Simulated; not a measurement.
# HfN8Si6, a composed functional: a self-consistent calculation at fixed positions

Program: an electronic-structure code (development build), plane waves with its own PAW datasets. The cell is a known structure type with other elements put in, at an estimated volume. It was generated, and needn't be a real material.

## Input

Lengths are in Å, energies in eV and positions fractional. Keys for the starting density, mixing and convergence are left out.

```yaml
crystal:
  lattice:
    - [0.0, 0.0, 4.743213]
    - [3.880227, -4.574271, 2.371606]
    - [3.880227, 4.574271, -2.371606]
  atoms:
    - { symbol: Hf, position: [0.6592, 0.5, 0.5] }
    - { symbol: "N", position: [0.1106, 0.1839, 0.8161] }
    - { symbol: "N", position: [0.4784, 0.8161, 0.1839] }
    - { symbol: "N", position: [0.9911, 0.9848, 0.379] }
    - { symbol: "N", position: [0.5969, 0.0152, 0.621] }
    - { symbol: "N", position: [0.9911, 0.621, 0.0152] }
    - { symbol: "N", position: [0.5969, 0.379, 0.9848] }
    - { symbol: Si, position: [0.7667, 0.873, 0.127] }
    - { symbol: Si, position: [0.5127, 0.127, 0.873] }
    - { symbol: Si, position: [0.30852, 0.04305, 0.36389] }
    - { symbol: Si, position: [0.98768, 0.95695, 0.63611] }
    - { symbol: Si, position: [0.30852, 0.63611, 0.95695] }
    - { symbol: Si, position: [0.98768, 0.36389, 0.04305] }
    - { symbol: "N", position: [0.2144, 0.7087, 0.7087] }
    - { symbol: "N", position: [0.2144, 0.2913, 0.2913] }
kpoints:
  mp_grid: { grid: [4, 3, 3], shift: [0.5, 0.0, 0.0] }
magnetization:
  spin_polarized: false
scf:
  occupations: { method: fermi_dirac, width: 0.1498 }
  lower_state_search: "off"
hamiltonian:
  pseudopotentials: { kind: paw }
  xc: { exchange: { pbe: 0.67, slater: 0.33 }, correlation: vwn5 }
basis:
  ecutwfc: 420
```

## Result

- Free energy: -22607.6867 eV per cell, -1507.1791 eV per atom (its zero depends on the PAW datasets)
- Energy extrapolated to zero smearing: -22607.4611 eV per cell
- Valence electrons: 90
- k-points at the start of the run: 12
- Spin: not polarised

Electrons near each atom are the smooth valence density's integral over a sphere (radii in Å: Hf 1.40, N 1.02, Si 1.40). The spheres may overlap, only waves up to 11 Å⁻¹ are summed, and the values aren't ionic charges.

| Atom | Electrons |
|---|---|
| Hf 1 | 23.61 |
| N 2 | 5.37 |
| N 3 | 5.37 |
| N 4 | 5.40 |
| N 5 | 5.40 |
| N 6 | 5.40 |
| N 7 | 5.40 |
| Si 8 | 5.43 |
| Si 9 | 5.43 |
| Si 10 | 6.05 |
| Si 11 | 6.05 |
| Si 12 | 6.05 |
| Si 13 | 6.05 |
| N 14 | 5.25 |
| N 15 | 5.25 |

Long-wave Fourier components of the smooth valence density, as its integral over the cell times exp(-iG·r), in electrons:

| h k l | d, Å | Re | Im |
|---|---|---|---|
| 0 0 1 | 5.918 | -13.5 | 0.00 |
| 0 1 0 | 5.918 | -13.5 | 0.00 |
| 0 1 -1 | 4.574 | 6.79 | 0.00 |
| 1 1 -1 | 4.211 | -8.04 | 9.86 |
| 1 0 0 | 4.211 | -8.04 | 9.86 |
| 1 0 -1 | 4.047 | 8.91 | -15.0 |
| 1 1 0 | 4.047 | 8.91 | -15.0 |
| 0 1 1 | 3.880 | 8.06 | 0.00 |
| 1 1 -2 | 3.031 | 8.61 | -12.2 |
| 1 2 -1 | 3.031 | 8.61 | -12.2 |
| 1 0 1 | 3.031 | 8.61 | -12.2 |
| 1 -1 0 | 3.031 | 8.61 | -12.2 |
| 0 0 2 | 2.959 | 15.0 | 0.00 |
| 0 2 0 | 2.959 | 15.0 | 0.00 |

This state isn't known to be the ground state.
